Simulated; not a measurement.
# S2CLi2, PBE: a self-consistent calculation at fixed positions

Program: an electronic-structure code (development build), plane waves with its own PAW datasets. The cell is a known structure type with other elements put in, at an estimated volume. It was generated, and needn't be a real material.

## Input

Lengths are in Å, energies in eV and positions fractional. Keys for the starting density, mixing and convergence are left out.

```yaml
crystal:
  lattice:
    - [0.0, 4.319281, 0.0]
    - [4.319281, 0.0, 0.0]
    - [2.159641, 2.159641, -5.077235]
  atoms:
    - { symbol: S, position: [0.1419, 0.1419, 0.7162] }
    - { symbol: S, position: [0.8581, 0.8581, 0.2838] }
    - { symbol: C, position: [0.0, 0.0, 0.0] }
    - { symbol: Li, position: [0.75, 0.25, 0.5] }
    - { symbol: Li, position: [0.25, 0.75, 0.5] }
kpoints:
  mp_grid: { grid: [5, 5, 4], shift: [0.0, 0.0, 0.5] }
magnetization:
  spin_polarized: false
scf:
  occupations: { method: fermi_dirac }
  lower_state_search: "off"
hamiltonian:
  pseudopotentials: { kind: paw }
  xc: pbe
basis:
  ecutwfc: 420
```

## Result

- Free energy: -2462.4405 eV per cell, -492.4881 eV per atom (its zero depends on the PAW datasets)
- Energy extrapolated to zero smearing: -2462.3845 eV per cell
- Valence electrons: 22
- k-points at the start of the run: 30
- Spin: not polarised

Electrons near each atom are the smooth valence density's integral over a sphere (radii in Å: S 1.32, C 1.06, Li 1.40). The spheres may overlap, only waves up to 11 Å⁻¹ are summed, and the values aren't ionic charges.

| Atom | Electrons |
|---|---|
| S 1 | 6.25 |
| S 2 | 6.25 |
| C 3 | 4.95 |
| Li 4 | 2.96 |
| Li 5 | 2.96 |

Long-wave Fourier components of the smooth valence density, as its integral over the cell times exp(-iG·r), in electrons:

| h k l | d, Å | Re | Im |
|---|---|---|---|
| 0 0 1 | 5.077 | -3.43 | 0.00 |
| 0 1 0 | 3.975 | 7.75 | 0.00 |
| 0 1 1 | 3.975 | 7.75 | 0.00 |
| 1 0 0 | 3.975 | 7.75 | 0.00 |
| 1 0 1 | 3.975 | 7.75 | 0.00 |
| 1 1 1 | 3.054 | 4.07 | 0.00 |
| 1 -1 0 | 3.054 | 4.06 | 0.00 |
| 0 1 2 | 2.664 | -1.73 | 0.00 |
| 0 1 -1 | 2.664 | -1.73 | 0.00 |
| 1 0 2 | 2.664 | -1.73 | 0.00 |
| 1 0 -1 | 2.664 | -1.73 | 0.00 |
| 1 1 0 | 2.617 | 4.71 | 0.00 |
| 1 1 2 | 2.617 | 4.72 | 0.00 |
| 1 -1 1 | 2.617 | 4.72 | 0.00 |

This state isn't known to be the ground state.
